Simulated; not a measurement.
# SeClPd3S3, PBE with spin-orbit coupling: a self-consistent calculation at fixed positions

Program: an electronic-structure code (development build), plane waves with its own PAW datasets. The cell is a known structure type with other elements put in, at an estimated volume. It was generated, and needn't be a real material.

## Input

Lengths are in Å, energies in eV and positions fractional. Keys for the starting density, mixing and convergence are left out.

```yaml
crystal:
  lattice:
    - [3.653385, 2.109283, 3.441972]
    - [-3.653385, 2.109283, 3.441972]
    - [0.0, -4.218566, 3.441972]
  atoms:
    - { symbol: Se, position: [0.25, 0.25, 0.25] }
    - { symbol: Cl, position: [0.5691, 0.5691, 0.5691] }
    - { symbol: Pd, position: [0.7684, 0.1991, 0.7684] }
    - { symbol: Pd, position: [0.7684, 0.7684, 0.1991] }
    - { symbol: Pd, position: [0.1991, 0.7684, 0.7684] }
    - { symbol: S, position: [0.9734, 0.4641, 0.9734] }
    - { symbol: S, position: [0.9734, 0.9734, 0.4641] }
    - { symbol: S, position: [0.4641, 0.9734, 0.9734] }
kpoints:
  mp_grid: { grid: [4, 4, 4], shift: [0.5, 0.5, 0.5] }
magnetization:
  noncollinear: true
  spin_orbit: true
scf:
  occupations: { method: gaussian, width: 0.0145 }
hamiltonian:
  pseudopotentials: { kind: paw_fr }
  xc: pbe
basis:
  ecutwfc: 420
```

## Result

- Free energy: -30179.8169 eV per cell, -3772.4771 eV per atom (its zero depends on the PAW datasets)
- Energy extrapolated to zero smearing: -30179.8167 eV per cell
- Valence electrons: 95
- k-points at the start of the run: 10
- Spin: spinor wavefunctions, with every site's spin moment under 0.01 μB

Electrons near each atom are the smooth valence density's integral over a sphere (radii in Å: Se 1.40, Cl 1.28, Pd 1.40, S 1.32). The spheres may overlap, only waves up to 11 Å⁻¹ are summed, and the values aren't ionic charges.

| Atom | Electrons |
|---|---|
| Se 1 | 14.91 |
| Cl 2 | 6.31 |
| Pd 3 | 17.50 |
| Pd 4 | 17.50 |
| Pd 5 | 17.50 |
| S 6 | 5.54 |
| S 7 | 5.54 |
| S 8 | 5.54 |

Long-wave Fourier components of the smooth valence density, as its integral over the cell times exp(-iG·r), in electrons:

| h k l | d, Å | Re | Im |
|---|---|---|---|
| 0 1 0 | 5.395 | 7.96 | 5.13 |
| 1 0 0 | 5.395 | 7.96 | 5.13 |
| 0 0 1 | 5.395 | 7.96 | 5.13 |
| 0 1 1 | 4.000 | 0.95 | 3.65 |
| 1 0 1 | 4.000 | 0.95 | 3.65 |
| 1 1 0 | 4.000 | 0.95 | 3.65 |
| 1 -1 0 | 3.653 | 2.24 | 0.00 |
| 0 1 -1 | 3.653 | 2.24 | 0.00 |
| 1 0 -1 | 3.653 | 2.24 | 0.00 |
| 1 1 1 | 3.442 | -12.5 | 48.7 |
| 1 1 -1 | 3.025 | -9.55 | -42.9 |
| 1 -1 1 | 3.025 | -9.55 | -42.9 |
| 1 -1 -1 | 3.025 | -9.55 | 42.9 |
| 0 2 0 | 2.698 | -31.5 | -1.49 |

This state isn't known to be the ground state.
